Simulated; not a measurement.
# CdAg, a composed functional: a self-consistent calculation at fixed positions

Program: an electronic-structure code (development build), plane waves with its own PAW datasets. The cell is a known structure type with other elements put in, then strained and with its atoms displaced. It was generated, and needn't be a real material.

## Input

Lengths are in Å, energies in eV and positions fractional. Keys for the starting density, mixing and convergence are left out.

```yaml
crystal:
  lattice:
    - [3.392886, -0.010372, 0.003053]
    - [-0.010372, 3.410085, 0.023003]
    - [0.003053, 0.023003, 3.410176]
  atoms:
    - { symbol: Cd, position: [0.404031, 0.533578, 0.490852] }
    - { symbol: Ag, position: [0.088419, 0.973835, 0.973611] }
kpoints:
  mp_grid: { grid: [3, 3, 3], shift: [0, 0, 0] }
magnetization:
  spin_polarized: false
scf:
  occupations: { method: fermi_dirac }
hamiltonian:
  pseudopotentials: { kind: paw }
  xc: { preset: r2scan0, exx: 0.279 }
basis:
  ecutwfc: 500
```

## Result

The hybrid ran on the mesh above. Its free energy and density were then corrected to a 5×5×5 mesh, by adding the change that an r2SCAN run showed between the two meshes.

- Free energy: -15870.6159 eV per cell, -7935.3079 eV per atom (its zero depends on the PAW datasets)
- Valence electrons: 39
- k-points at the start of the run: 14
- Spin: not polarised

Electrons near each atom are the smooth valence density's integral over a sphere (radii in Å: Cd 1.40, Ag 1.40). The spheres may overlap, only waves up to 11 Å⁻¹ are summed, and the values aren't ionic charges.

| Atom | Electrons |
|---|---|
| Cd 1 | 18.87 |
| Ag 2 | 18.22 |

Long-wave Fourier components of the smooth valence density, as its integral over the cell times exp(-iG·r), in electrons:

| h k l | d, Å | Re | Im |
|---|---|---|---|
| 0 0 1 | 3.410 | -0.94 | 1.44 |
| 0 1 0 | 3.410 | -0.65 | 5.32 |
| 1 0 0 | 3.393 | -0.31 | -15.5 |
| 0 1 1 | 2.428 | 21.2 | 1.68 |
| 1 -1 0 | 2.413 | 15.6 | 1.32 |
| 1 0 1 | 2.407 | 18.5 | 2.95 |
| 1 0 -1 | 2.403 | 17.5 | -1.04 |
| 1 1 0 | 2.398 | 20.0 | 0.34 |
| 0 1 -1 | 2.395 | 21.2 | -2.99 |
| 1 -1 -1 | 1.977 | -1.43 | -12.7 |
| 1 1 1 | 1.971 | -0.18 | -5.79 |
| 1 -1 1 | 1.962 | 1.12 | -11.2 |
| 1 1 -1 | 1.952 | -1.61 | -7.24 |
| 0 0 2 | 1.705 | 13.6 | 2.99 |

This state isn't known to be the ground state.
